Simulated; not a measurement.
# K2NaAlCl6, PBE: a self-consistent calculation at fixed positions

Program: an electronic-structure code (development build), plane waves with its own PAW datasets. The cell is a known structure type with other elements put in, then strained and with its atoms displaced. It was generated, and needn't be a real material.

## Input

Lengths are in Å, energies in eV and positions fractional. Keys for the starting density, mixing and convergence are left out.

```yaml
crystal:
  lattice:
    - [0.107076, 4.611416, 4.819826]
    - [4.696254, 0.065138, 4.861763]
    - [4.78009, 4.73719, -0.018698]
  atoms:
    - { symbol: K, position: [0.322959, 0.180816, 0.241375] }
    - { symbol: K, position: [0.787788, 0.76049, 0.710249] }
    - { symbol: Na, position: [0.519074, 0.524013, 0.462936] }
    - { symbol: Al, position: [0.961945, 0.023684, 0.990083] }
    - { symbol: Cl, position: [0.760083, 0.212836, 0.251703] }
    - { symbol: Cl, position: [0.238771, 0.830725, 0.195068] }
    - { symbol: Cl, position: [0.203492, 0.785711, 0.765072] }
    - { symbol: Cl, position: [0.752697, 0.254452, 0.782652] }
    - { symbol: Cl, position: [0.227189, 0.239238, 0.785515] }
    - { symbol: Cl, position: [0.841658, 0.753973, 0.214838] }
kpoints:
  mp_grid: { grid: [4, 4, 3], shift: [0.5, 0.5, 0.0] }
magnetization:
  spin_polarized: false
scf:
  occupations: { method: gaussian, width: 0.0651 }
  lower_state_search: "off"
hamiltonian:
  pseudopotentials: { kind: paw }
  xc: pbe
basis:
  ecutwfc: 420
```

## Result

- Free energy: -11590.4773 eV per cell, -1159.0477 eV per atom (its zero depends on the PAW datasets)
- Energy extrapolated to zero smearing: -11590.4773 eV per cell
- Valence electrons: 72
- k-points at the start of the run: 24
- Spin: not polarised

Electrons near each atom are the smooth valence density's integral over a sphere (radii in Å: K 1.40, Na 1.40, Al 1.40, Cl 1.28). The spheres may overlap, only waves up to 11 Å⁻¹ are summed, and the values aren't ionic charges.

| Atom | Electrons |
|---|---|
| K 1 | 7.86 |
| K 2 | 7.83 |
| Na 3 | 8.45 |
| Al 4 | 3.89 |
| Cl 5 | 6.41 |
| Cl 6 | 6.39 |
| Cl 7 | 6.39 |
| Cl 8 | 6.47 |
| Cl 9 | 6.32 |
| Cl 10 | 6.48 |

Long-wave Fourier components of the smooth valence density, as its integral over the cell times exp(-iG·r), in electrons:

| h k l | d, Å | Re | Im |
|---|---|---|---|
| 0 0 1 | 5.544 | -1.19 | -1.76 |
| 1 1 1 | 5.515 | -2.78 | -0.09 |
| 0 1 0 | 5.408 | 3.16 | 0.91 |
| 1 0 0 | 5.345 | -1.28 | 1.08 |
| 1 1 0 | 4.850 | 6.87 | 1.01 |
| 0 1 1 | 4.682 | 7.11 | -5.33 |
| 1 0 1 | 4.638 | 6.76 | 1.34 |
| 1 2 1 | 3.377 | 9.64 | -2.00 |
| 0 1 -1 | 3.374 | 10.9 | 0.24 |
| 1 1 2 | 3.365 | 10.6 | 2.18 |
| 1 0 -1 | 3.360 | 10.2 | -7.82 |
| 2 1 1 | 3.331 | 11.3 | 0.80 |
| 1 -1 0 | 3.230 | 8.91 | -9.33 |
| 1 1 -1 | 2.921 | -4.19 | 2.33 |

This state isn't known to be the ground state.
